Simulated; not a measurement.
# Ge6Ir6Sm2, r2SCAN: a self-consistent calculation at fixed positions

Program: an electronic-structure code (development build), plane waves with its own PAW datasets. The cell is a slab in vacuum. It was generated, and needn't be a real material.

## Input

Lengths are in Å, energies in eV and positions fractional. Keys for the starting density, mixing and convergence are left out.

```yaml
crystal:
  lattice:
    - [4.060275, 0.0, 0.0]
    - [-2.092832, -12.725703, 0.0]
    - [0.0, 0.0, 15.921099]
  atoms:
    - { symbol: Ge, position: [0.996736, 0.01886, 0.098867] }
    - { symbol: Ir, position: [0.458985, 0.912496, 0.11279] }
    - { symbol: Ir, position: [0.978115, 0.934131, 0.239157] }
    - { symbol: Ir, position: [0.569961, 0.125805, 0.087247] }
    - { symbol: Ir, position: [0.075154, 0.150878, 0.212014] }
    - { symbol: Ge, position: [0.253154, 0.53309, 0.16509] }
    - { symbol: Ge, position: [0.756824, 0.504819, 0.034967] }
    - { symbol: Ge, position: [0.913459, 0.810864, 0.124076] }
    - { symbol: Ge, position: [0.112523, 0.226382, 0.072648] }
    - { symbol: Ir, position: [0.818385, 0.629335, 0.152511] }
    - { symbol: Ir, position: [0.220228, 0.409374, 0.050175] }
    - { symbol: Sm, position: [0.658293, 0.345533, 0.185893] }
    - { symbol: Sm, position: [0.337268, 0.697437, 0.013143] }
    - { symbol: Ge, position: [0.532285, 0.042783, 0.224957] }
kpoints:
  mp_grid: { grid: [5, 2, 1], shift: [0.0, 0.0, 0.0] }
magnetization:
  spin_polarized: false
scf:
  occupations: { method: fermi_dirac }
  lower_state_search: standard
hamiltonian:
  pseudopotentials: { kind: paw }
  xc: r2scan
basis:
  ecutwfc: 500
```

## Result

- Free energy: -114012.8429 eV per cell, -8143.7745 eV per atom (its zero depends on the PAW datasets)
- Energy extrapolated to zero smearing: -114012.5844 eV per cell
- Valence electrons: 218
- k-points at the start of the run: 6
- Spin: not polarised

Electrons near each atom are the smooth valence density's integral over a sphere (radii in Å: Ge 1.40, Ir 1.40, Sm 1.40). The spheres may overlap, only waves up to 11 Å⁻¹ are summed, and the values aren't ionic charges.

| Atom | Electrons |
|---|---|
| Ge 1 | 13.77 |
| Ir 2 | 16.35 |
| Ir 3 | 16.11 |
| Ir 4 | 16.36 |
| Ir 5 | 16.22 |
| Ge 6 | 13.40 |
| Ge 7 | 13.37 |
| Ge 8 | 13.63 |
| Ge 9 | 13.59 |
| Ir 10 | 16.23 |
| Ir 11 | 16.26 |
| Sm 12 | 13.72 |
| Sm 13 | 13.72 |
| Ge 14 | 13.66 |

Long-wave Fourier components of the smooth valence density, as its integral over the cell times exp(-iG·r), in electrons:

| h k l | d, Å | Re | Im |
|---|---|---|---|
| 0 0 1 | 15.921 | 135 | -139 |
| 0 1 0 | 12.726 | 18.4 | -7.90 |
| 0 1 1 | 9.941 | -14.5 | -29.7 |
| 0 1 -1 | 9.941 | 3.18 | 26.4 |
| 0 0 2 | 7.960 | -2.75 | -133 |
| 0 1 2 | 6.749 | -37.6 | -4.45 |
| 0 1 -2 | 6.749 | -27.5 | 15.8 |
| 0 2 0 | 6.363 | 28.3 | -12.3 |
| 0 2 1 | 5.909 | 2.86 | -31.8 |
| 0 2 -1 | 5.909 | 17.6 | 16.2 |
| 0 0 3 | 5.307 | -43.3 | -45.1 |
| 0 2 2 | 4.970 | -20.1 | -12.7 |
| 0 2 -2 | 4.970 | -6.68 | 15.3 |
| 0 1 3 | 4.898 | -18.0 | 10.6 |

This state isn't known to be the ground state.
